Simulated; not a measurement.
# HoC, r2SCAN: a self-consistent calculation at fixed positions

Program: an electronic-structure code (development build), plane waves with its own PAW datasets. The cell is a known structure type with other elements put in, then strained and with its atoms displaced. It was generated, and needn't be a real material.

## Input

Lengths are in Å, energies in eV and positions fractional. Keys for the starting density, mixing and convergence are left out.

```yaml
crystal:
  lattice:
    - [0.044285, 2.516181, 2.551527]
    - [2.541765, -0.009034, 2.604846]
    - [2.503355, 2.53109, 0.029376]
  atoms:
    - { symbol: Ho, position: [0.019762, 0.923709, 0.096059] }
    - { symbol: C, position: [0.51534, 0.487509, 0.47595] }
kpoints:
  mp_grid: { grid: [6, 6, 6], shift: [0.0, 0.0, 0.0] }
magnetization:
  spin_polarized: false
scf:
  occupations: { method: fermi_dirac }
  lower_state_search: standard
hamiltonian:
  pseudopotentials: { kind: paw }
  xc: r2scan
basis:
  ecutwfc: 500
```

## Result

- Free energy: -11579.2732 eV per cell, -5789.6366 eV per atom (its zero depends on the PAW datasets)
- Energy extrapolated to zero smearing: -11579.1429 eV per cell
- Valence electrons: 25
- k-points at the start of the run: 112
- Spin: not polarised

Electrons near each atom are the smooth valence density's integral over a sphere (radii in Å: Ho 1.40, C 1.06). The spheres may overlap, only waves up to 11 Å⁻¹ are summed, and the values aren't ionic charges.

| Atom | Electrons |
|---|---|
| Ho 1 | 19.05 |
| C 2 | 3.63 |

Long-wave Fourier components of the smooth valence density, as its integral over the cell times exp(-iG·r), in electrons:

| h k l | d, Å | Re | Im |
|---|---|---|---|
| 0 1 0 | 2.960 | 9.48 | 6.01 |
| 1 1 1 | 2.946 | 10.6 | -3.63 |
| 0 0 1 | 2.901 | 8.54 | -7.87 |
| 1 0 0 | 2.878 | 10.7 | -1.40 |
| 1 1 0 | 2.562 | 13.2 | 4.09 |
| 1 0 1 | 2.528 | 10.8 | -7.67 |
| 0 1 1 | 2.499 | 13.4 | -0.98 |
| 1 2 1 | 1.819 | 8.78 | 2.06 |
| 0 1 -1 | 1.808 | 4.65 | 7.09 |
| 2 1 1 | 1.791 | 8.25 | -2.88 |
| 1 1 2 | 1.780 | 5.98 | -5.73 |
| 1 -1 0 | 1.775 | 7.25 | -4.61 |
| 1 0 -1 | 1.761 | 7.69 | 3.41 |
| 1 2 0 | 1.558 | 3.84 | 4.74 |

This state isn't known to be the ground state.
